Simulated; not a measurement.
# Au3Ga3Mg3, a composed functional: a self-consistent calculation at fixed positions

Program: an electronic-structure code (development build), plane waves with its own PAW datasets. The cell is a slab in vacuum. It was generated, and needn't be a real material.

## Input

Lengths are in Å, energies in eV and positions fractional. Keys for the starting density, mixing and convergence are left out.

```yaml
crystal:
  lattice:
    - [8.099123, 0.0, 0.0]
    - [-1.931668, 7.836781, 0.0]
    - [0.0, 0.0, 12.530232]
  atoms:
    - { symbol: Au, position: [0.829363, 0.831045, 0.169252] }
    - { symbol: Au, position: [0.252622, 0.616072, 0.040241] }
    - { symbol: Au, position: [0.589504, 0.276678, 0.053725] }
    - { symbol: Ga, position: [0.152944, 0.883704, 0.095631] }
    - { symbol: Ga, position: [0.554125, 0.545241, 0.130818] }
    - { symbol: Ga, position: [0.865835, 0.16342, 0.10669] }
    - { symbol: Mg, position: [0.497324, 0.931846, 0.07119] }
    - { symbol: Mg, position: [0.246263, 0.236497, 0.115572] }
    - { symbol: Mg, position: [0.903937, 0.535889, 0.068678] }
kpoints:
  mp_grid: { grid: [3, 3, 1], shift: [0.5, 0.5, 0.0] }
magnetization:
  spin_polarized: false
scf:
  occupations: { method: fermi_dirac, width: 0.0639 }
  lower_state_search: "off"
hamiltonian:
  pseudopotentials: { kind: paw }
  xc: { exchange: r2scan, correlation: pbesol }
basis:
  ecutwfc: 500
```

## Result

- Free energy: -56699.3952 eV per cell, -6299.9328 eV per atom (its zero depends on the PAW datasets)
- Energy extrapolated to zero smearing: -56699.3805 eV per cell
- Valence electrons: 126
- k-points at the start of the run: 5
- Spin: not polarised

Electrons near each atom are the smooth valence density's integral over a sphere (radii in Å: Au 1.40, Ga 1.40, Mg 1.40). The spheres may overlap, only waves up to 11 Å⁻¹ are summed, and the values aren't ionic charges.

| Atom | Electrons |
|---|---|
| Au 1 | 17.76 |
| Au 2 | 17.80 |
| Au 3 | 17.90 |
| Ga 4 | 11.87 |
| Ga 5 | 11.84 |
| Ga 6 | 11.73 |
| Mg 7 | 8.75 |
| Mg 8 | 8.69 |
| Mg 9 | 8.75 |

Long-wave Fourier components of the smooth valence density, as its integral over the cell times exp(-iG·r), in electrons:

| h k l | d, Å | Re | Im |
|---|---|---|---|
| 0 0 1 | 12.530 | 97.9 | -65.7 |
| 1 0 0 | 7.864 | -4.63 | 6.32 |
| 0 1 0 | 7.837 | -3.65 | 7.63 |
| 1 0 1 | 6.661 | 3.93 | -3.53 |
| 1 0 -1 | 6.661 | -18.0 | 0.90 |
| 0 1 1 | 6.644 | 0.85 | -2.36 |
| 0 1 -1 | 6.644 | -14.2 | 5.69 |
| 1 -1 0 | 6.364 | 0.87 | -7.34 |
| 0 0 2 | 6.265 | 37.6 | -89.8 |
| 1 -1 1 | 5.675 | -13.9 | -21.5 |
| 1 -1 -1 | 5.675 | -7.03 | 8.39 |
| 1 1 0 | 4.986 | 20.0 | 18.3 |
| 1 0 2 | 4.900 | -2.83 | -13.8 |
| 1 0 -2 | 4.900 | -18.4 | -14.7 |

This state isn't known to be the ground state.
